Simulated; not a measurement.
# P2Rh2Ba, CAM-B3LYP: a self-consistent calculation at fixed positions

Program: an electronic-structure code (development build), plane waves with its own PAW datasets. The cell is a known structure type with other elements put in, at an estimated volume. It was generated, and needn't be a real material.

## Input

Lengths are in Å, energies in eV and positions fractional. Keys for the starting density, mixing and convergence are left out.

```yaml
crystal:
  lattice:
    - [0.0, 3.906253, 0.0]
    - [3.906253, 0.0, 0.0]
    - [1.953126, 1.953126, -6.222683]
  atoms:
    - { symbol: P, position: [0.3523, 0.3523, 0.2954] }
    - { symbol: P, position: [0.6477, 0.6477, 0.7046] }
    - { symbol: Rh, position: [0.75, 0.25, 0.5], spin: 1.0 }
    - { symbol: Rh, position: [0.25, 0.75, 0.5], spin: -1.0 }
    - { symbol: Ba, position: [0.0, 0.0, 0.0] }
kpoints:
  mp_grid: { grid: [5, 5, 3], shift: [0, 0, 0] }
magnetization:
  spin_polarized: true
scf:
  occupations: { method: fermi_dirac }
hamiltonian:
  pseudopotentials: { kind: paw }
  xc: cam_b3lyp
basis:
  ecutwfc: 420
```

## Result

- Free energy: -20336.8984 eV per cell, -4067.3797 eV per atom (its zero depends on the PAW datasets)
- Energy extrapolated to zero smearing: -20336.8980 eV per cell
- Valence electrons: 54
- k-points at the start of the run: 24
- Spin: collinear, with every site's spin moment under 0.01 μB

Electrons near each atom are the smooth valence density's integral over a sphere (radii in Å: P 1.39, Rh 1.40, Ba 1.40). The spheres may overlap, only waves up to 11 Å⁻¹ are summed, and the values aren't ionic charges.

| Atom | Electrons |
|---|---|
| P 1 | 5.06 |
| P 2 | 5.06 |
| Rh 3 | 16.73 |
| Rh 4 | 16.73 |
| Ba 5 | 7.39 |

Long-wave Fourier components of the smooth valence density, as its integral over the cell times exp(-iG·r), in electrons:

| h k l | d, Å | Re | Im |
|---|---|---|---|
| 0 0 1 | 6.223 | -25.1 | 0.00 |
| 0 1 0 | 3.727 | 1.60 | 0.00 |
| 1 0 0 | 3.727 | 1.60 | 0.00 |
| 0 1 1 | 3.727 | 1.60 | 0.00 |
| 1 0 1 | 3.727 | 1.60 | 0.00 |
| 0 0 2 | 3.111 | 22.2 | 0.00 |
| 0 1 2 | 2.844 | 5.90 | 0.00 |
| 0 1 -1 | 2.844 | 5.89 | 0.00 |
| 1 0 2 | 2.844 | 5.90 | 0.00 |
| 1 0 -1 | 2.844 | 5.89 | 0.00 |
| 1 1 1 | 2.762 | -14.1 | 0.00 |
| 1 -1 0 | 2.762 | -14.1 | 0.00 |
| 1 1 0 | 2.525 | 20.0 | 0.00 |
| 1 -1 1 | 2.525 | 20.0 | 0.00 |

This state isn't known to be the ground state.
